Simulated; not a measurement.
# Zn2F2ZrP2, a composed functional: a self-consistent calculation at fixed positions

Program: an electronic-structure code (development build), plane waves with its own PAW datasets. The cell is a known structure type with other elements put in, at an estimated volume. It was generated, and needn't be a real material.

## Input

Lengths are in Å, energies in eV and positions fractional. Keys for the starting density, mixing and convergence are left out.

```yaml
crystal:
  lattice:
    - [2.575832, 4.46147, 0.0]
    - [-2.575832, 4.46147, 0.0]
    - [0.0, 0.0, 7.628042]
  atoms:
    - { symbol: Zn, position: [0.6667, 0.6666, 0.7] }
    - { symbol: Zn, position: [0.3333, 0.3334, 0.3] }
    - { symbol: F, position: [0.6667, 0.6666, 0.45] }
    - { symbol: F, position: [0.3333, 0.3334, 0.55] }
    - { symbol: Zr, position: [0.0, 0.0, 0.0] }
    - { symbol: P, position: [0.6667, 0.6666, 0.25] }
    - { symbol: P, position: [0.3333, 0.3334, 0.75] }
kpoints:
  mp_grid: { grid: [4, 4, 3], shift: [0.0, 0.0, 0.5] }
magnetization:
  spin_polarized: false
scf:
  occupations: { method: cold, width: 0.0361 }
  lower_state_search: "off"
hamiltonian:
  pseudopotentials: { kind: paw }
  xc: { exchange: pbe, correlation: lyp }
basis:
  ecutwfc: 420
```

## Result

- Free energy: -13946.6041 eV per cell, -1992.3720 eV per atom (its zero depends on the PAW datasets)
- Energy extrapolated to zero smearing: -13946.6038 eV per cell
- Valence electrons: 60
- k-points at the start of the run: 17
- Spin: not polarised

Electrons near each atom are the smooth valence density's integral over a sphere (radii in Å: Zn 1.40, F 0.96, Zr 1.40, P 1.39). The spheres may overlap, only waves up to 11 Å⁻¹ are summed, and the values aren't ionic charges.

| Atom | Electrons |
|---|---|
| Zn 1 | 11.13 |
| Zn 2 | 11.13 |
| F 3 | 6.93 |
| F 4 | 6.93 |
| Zr 5 | 9.63 |
| P 6 | 5.70 |
| P 7 | 5.70 |

Long-wave Fourier components of the smooth valence density, as its integral over the cell times exp(-iG·r), in electrons:

| h k l | d, Å | Re | Im |
|---|---|---|---|
| 0 0 1 | 7.628 | -9.07 | 0.00 |
| 0 1 0 | 4.462 | -11.0 | 0.00 |
| 1 0 0 | 4.462 | -11.0 | 0.00 |
| 1 1 0 | 4.462 | -11.0 | 0.00 |
| 0 1 1 | 3.851 | 7.92 | 0.00 |
| 0 1 -1 | 3.851 | 23.7 | 0.00 |
| 1 0 1 | 3.851 | 7.90 | 0.00 |
| 1 0 -1 | 3.851 | 23.7 | 0.00 |
| 1 1 1 | 3.851 | 23.7 | 0.00 |
| 1 1 -1 | 3.851 | 7.90 | 0.00 |
| 0 0 2 | 3.814 | -4.02 | 0.00 |
| 0 1 2 | 2.899 | 12.8 | 0.00 |
| 0 1 -2 | 2.899 | 6.49 | 0.00 |
| 1 0 2 | 2.899 | 12.8 | 0.00 |

This state isn't known to be the ground state.
